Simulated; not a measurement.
# NiSe, PBE0: a self-consistent calculation at fixed positions

Program: an electronic-structure code (development build), plane waves with its own PAW datasets. The cell is a known structure type with other elements put in, then strained and with its atoms displaced. It was generated, and needn't be a real material.

## Input

Lengths are in Å, energies in eV and positions fractional. Keys for the starting density, mixing and convergence are left out.

```yaml
crystal:
  lattice:
    - [0.047347, 2.574744, 2.58326]
    - [2.643161, 0.048528, 2.582079]
    - [2.651038, 2.58144, 0.04065]
  atoms:
    - { symbol: Ni, position: [0.032951, 0.981567, 0.987244], spin: 2.0 }
    - { symbol: Se, position: [0.515643, 0.489648, 0.477674] }
kpoints:
  mp_grid: { grid: [6, 6, 6], shift: [0, 0, 0] }
magnetization:
  spin_polarized: true
scf:
  occupations: { method: fermi_dirac }
hamiltonian:
  pseudopotentials: { kind: paw }
  xc: pbe0
basis:
  ecutwfc: 420
```

## Result

- Free energy: -11309.1784 eV per cell, -5654.5892 eV per atom (its zero depends on the PAW datasets)
- Energy extrapolated to zero smearing: -11309.1778 eV per cell
- Valence electrons: 34
- k-points at the start of the run: 112
- Spin: collinear
- Total spin moment of the cell: about 2.0 μB

Electrons near each atom are the smooth valence density's integral over a sphere (radii in Å: Ni 1.38, Se 1.40). The spheres may overlap, only waves up to 11 Å⁻¹ are summed, and the values aren't ionic charges. The spin moments are the program's own, from other spheres that don't overlap.

| Atom | Electrons | Spin moment, μB |
|---|---|---|
| Ni 1 | 17.19 | 1.63 |
| Se 2 | 15.23 | 0.23 |

Long-wave Fourier components of the smooth valence density, as its integral over the cell times exp(-iG·r), in electrons:

| h k l | d, Å | Re | Im |
|---|---|---|---|
| 1 1 1 | 3.031 | 2.59 | -1.35 |
| 0 0 1 | 2.968 | 2.62 | -0.46 |
| 1 0 0 | 2.958 | 2.32 | -1.71 |
| 0 1 0 | 2.955 | 2.49 | 0.85 |
| 0 1 1 | 2.623 | 22.0 | 4.46 |
| 1 1 0 | 2.562 | 22.0 | -1.46 |
| 1 0 1 | 2.553 | 21.9 | -1.18 |
| 1 1 2 | 1.849 | 16.7 | 2.42 |
| 1 2 1 | 1.847 | 16.8 | 2.25 |
| 2 1 1 | 1.823 | 16.5 | -2.04 |
| 1 0 -1 | 1.819 | 16.1 | -4.40 |
| 1 -1 0 | 1.810 | 16.0 | -4.20 |
| 0 1 -1 | 1.794 | 16.4 | -0.18 |
| 1 2 2 | 1.593 | 2.59 | -0.31 |

This state isn't known to be the ground state.
